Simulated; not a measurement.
# RuLu, PBE: a self-consistent calculation at fixed positions

Program: an electronic-structure code (development build), plane waves with its own PAW datasets. The cell matches entry 1523886 of the Crystallography Open Database, at 1.037 times its volume per atom.

## Input

Lengths are in Å, energies in eV and positions fractional. Keys for the starting density, mixing and convergence are left out.

```yaml
crystal:
  lattice:
    - [3.369709, 0.0, 0.0]
    - [0.0, 3.369709, 0.0]
    - [0.0, 0.0, 3.369709]
  atoms:
    - { symbol: Ru, position: [0.5, 0.5, 0.5] }
    - { symbol: Lu, position: [0.0, 0.0, 0.0] }
kpoints:
  mp_grid: { grid: [5, 5, 5], shift: [0.5, 0.5, 0.5] }
magnetization:
  spin_polarized: false
scf:
  occupations: { method: fermi_dirac }
  lower_state_search: "off"
hamiltonian:
  pseudopotentials: { kind: paw }
  xc: pbe
basis:
  ecutwfc: 420
```

## Result

- Free energy: -20611.9810 eV per cell, -10305.9905 eV per atom (its zero depends on the PAW datasets)
- Energy extrapolated to zero smearing: -20611.9688 eV per cell
- Valence electrons: 41
- k-points at the start of the run: 10
- Spin: not polarised

Electrons near each atom are the smooth valence density's integral over a sphere (radii in Å: Ru 1.40, Lu 1.40). The spheres may overlap, only waves up to 11 Å⁻¹ are summed, and the values aren't ionic charges.

| Atom | Electrons |
|---|---|
| Ru 1 | 15.12 |
| Lu 2 | 23.07 |

Long-wave Fourier components of the smooth valence density, as its integral over the cell times exp(-iG·r), in electrons:

| h k l | d, Å | Re | Im |
|---|---|---|---|
| 0 0 1 | 3.370 | 7.64 | 0.00 |
| 0 1 0 | 3.370 | 7.64 | 0.00 |
| 1 0 0 | 3.370 | 7.64 | 0.00 |
| 0 1 1 | 2.383 | 22.2 | 0.00 |
| 0 1 -1 | 2.383 | 22.2 | 0.00 |
| 1 0 1 | 2.383 | 22.2 | 0.00 |
| 1 0 -1 | 2.383 | 22.2 | 0.00 |
| 1 1 0 | 2.383 | 22.2 | 0.00 |
| 1 -1 0 | 2.383 | 22.2 | 0.00 |
| 1 1 1 | 1.946 | 6.71 | 0.00 |
| 1 1 -1 | 1.946 | 6.71 | 0.00 |
| 1 -1 1 | 1.946 | 6.71 | 0.00 |
| 1 -1 -1 | 1.946 | 6.71 | 0.00 |
| 0 0 2 | 1.685 | 14.3 | 0.00 |

This state isn't known to be the ground state.
